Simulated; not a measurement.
# Ba2Cd2Sb2F, a composed functional: a self-consistent calculation at fixed positions

Program: an electronic-structure code (development build), plane waves with its own PAW datasets. The cell is a crystal's, with a point defect. It was generated, and needn't be a real material.

## Input

Lengths are in Å, energies in eV and positions fractional. Keys for the starting density, mixing and convergence are left out.

```yaml
crystal:
  lattice:
    - [4.548942, -0.038074, 0.015929]
    - [-0.038074, 4.526488, 0.012402]
    - [0.03388, 0.02638, 9.714229]
  atoms:
    - { symbol: Ba, position: [0.246648, 0.261807, 0.362603] }
    - { symbol: Ba, position: [0.738853, 0.749021, 0.642455] }
    - { symbol: Cd, position: [0.23053, 0.753512, 0.999173] }
    - { symbol: Cd, position: [0.761708, 0.251708, 0.002812] }
    - { symbol: Sb, position: [0.265292, 0.256967, 0.823588] }
    - { symbol: Sb, position: [0.75373, 0.73557, 0.18836] }
    - { symbol: F, position: [0.752155, 0.244176, 0.498615] }
kpoints:
  mp_grid: { grid: [4, 4, 2], shift: [0.5, 0.5, 0.5] }
magnetization:
  spin_polarized: false
scf:
  occupations: { method: fermi_dirac }
  lower_state_search: "off"
hamiltonian:
  pseudopotentials: { kind: paw }
  xc: { exchange: pbe, correlation: lda }
basis:
  ecutwfc: 420
```

## Result

- Free energy: -42553.6141 eV per cell, -6079.0877 eV per atom (its zero depends on the PAW datasets)
- Energy extrapolated to zero smearing: -42553.5653 eV per cell
- Valence electrons: 97
- k-points at the start of the run: 16
- Spin: not polarised

Electrons near each atom are the smooth valence density's integral over a sphere (radii in Å: Ba 1.40, Cd 1.40, Sb 1.40, F 0.96). The spheres may overlap, only waves up to 11 Å⁻¹ are summed, and the values aren't ionic charges.

| Atom | Electrons |
|---|---|
| Ba 1 | 7.39 |
| Ba 2 | 7.38 |
| Cd 3 | 18.83 |
| Cd 4 | 18.82 |
| Sb 5 | 13.29 |
| Sb 6 | 13.27 |
| F 7 | 6.73 |

Long-wave Fourier components of the smooth valence density, as its integral over the cell times exp(-iG·r), in electrons:

| h k l | d, Å | Re | Im |
|---|---|---|---|
| 0 0 1 | 9.714 | 31.8 | -0.57 |
| 0 0 2 | 4.857 | 22.0 | 0.95 |
| 1 0 0 | 4.548 | 2.18 | 6.39 |
| 0 1 0 | 4.526 | -1.62 | -6.29 |
| 1 0 1 | 4.130 | 15.3 | -8.30 |
| 0 1 1 | 4.111 | 11.3 | 6.30 |
| 1 0 -1 | 4.108 | -9.69 | -5.09 |
| 0 1 -1 | 4.094 | -12.0 | 4.73 |
| 1 0 2 | 3.332 | 26.4 | 3.95 |
| 0 1 2 | 3.320 | 23.3 | -7.10 |
| 1 0 -2 | 3.308 | -19.6 | 5.05 |
| 0 1 -2 | 3.302 | -20.5 | -7.11 |
| 0 0 3 | 3.238 | 11.4 | 1.04 |
| 1 -1 0 | 3.236 | -7.28 | -1.83 |

This state isn't known to be the ground state.
